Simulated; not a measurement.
# Si6Yb4, a composed functional: a self-consistent calculation at fixed positions

Program: an electronic-structure code (development build), plane waves with its own PAW datasets. The cell is a known structure type with other elements put in, then strained and with its atoms displaced. It was generated, and needn't be a real material.

## Input

Lengths are in Å, energies in eV and positions fractional. Keys for the starting density, mixing and convergence are left out.

```yaml
crystal:
  lattice:
    - [6.553419, -0.089048, 0.020304]
    - [-0.089048, 6.561615, -0.035971]
    - [0.012684, -0.02247, 4.135249]
  atoms:
    - { symbol: Si, position: [0.992992, 0.986419, 0.980838] }
    - { symbol: Si, position: [0.485187, 0.491343, 0.974839] }
    - { symbol: Si, position: [0.377739, 0.841634, 0.003576] }
    - { symbol: Si, position: [0.131001, 0.377841, 0.006004] }
    - { symbol: Si, position: [0.641776, 0.117199, 0.991459] }
    - { symbol: Si, position: [0.895143, 0.618125, 0.01374] }
    - { symbol: Yb, position: [0.155823, 0.66833, 0.517242] }
    - { symbol: Yb, position: [0.313202, 0.140631, 0.43863] }
    - { symbol: Yb, position: [0.811456, 0.301966, 0.516596] }
    - { symbol: Yb, position: [0.683347, 0.861765, 0.531381] }
kpoints:
  mp_grid: { grid: [3, 3, 4], shift: [0.0, 0.0, 0.5] }
magnetization:
  spin_polarized: false
scf:
  occupations: { method: fermi_dirac, width: 0.0187 }
  lower_state_search: "off"
hamiltonian:
  pseudopotentials: { kind: paw }
  xc: { exchange: slater, correlation: lyp }
basis:
  ecutwfc: 420
```

## Result

- Free energy: -57449.9150 eV per cell, -5744.9915 eV per atom (its zero depends on the PAW datasets)
- Energy extrapolated to zero smearing: -57449.9119 eV per cell
- Valence electrons: 120
- k-points at the start of the run: 18
- Spin: not polarised

Electrons near each atom are the smooth valence density's integral over a sphere (radii in Å: Si 1.40, Yb 1.40). The spheres may overlap, only waves up to 11 Å⁻¹ are summed, and the values aren't ionic charges.

| Atom | Electrons |
|---|---|
| Si 1 | 3.39 |
| Si 2 | 3.29 |
| Si 3 | 3.61 |
| Si 4 | 3.70 |
| Si 5 | 3.76 |
| Si 6 | 3.65 |
| Yb 7 | 22.40 |
| Yb 8 | 22.29 |
| Yb 9 | 22.35 |
| Yb 10 | 22.39 |

Long-wave Fourier components of the smooth valence density, as its integral over the cell times exp(-iG·r), in electrons:

| h k l | d, Å | Re | Im |
|---|---|---|---|
| 0 1 0 | 6.559 | 9.70 | -1.30 |
| 1 0 0 | 6.551 | 3.48 | 1.66 |
| 1 -1 0 | 4.700 | -22.5 | 0.94 |
| 1 1 0 | 4.574 | -13.8 | 5.73 |
| 0 0 1 | 4.135 | -62.7 | 1.00 |
| 0 1 -1 | 3.515 | 0.01 | 4.50 |
| 1 0 1 | 3.506 | -12.5 | 0.12 |
| 1 0 -1 | 3.487 | 6.78 | -5.33 |
| 0 1 1 | 3.481 | -15.3 | -2.36 |
| 0 2 0 | 3.280 | -26.4 | -3.94 |
| 2 0 0 | 3.276 | -39.9 | -4.14 |
| 1 -1 1 | 3.123 | 10.1 | -5.07 |
| 1 -1 -1 | 3.086 | 27.2 | 4.52 |
| 1 1 -1 | 3.072 | 14.1 | -9.10 |

This state isn't known to be the ground state.
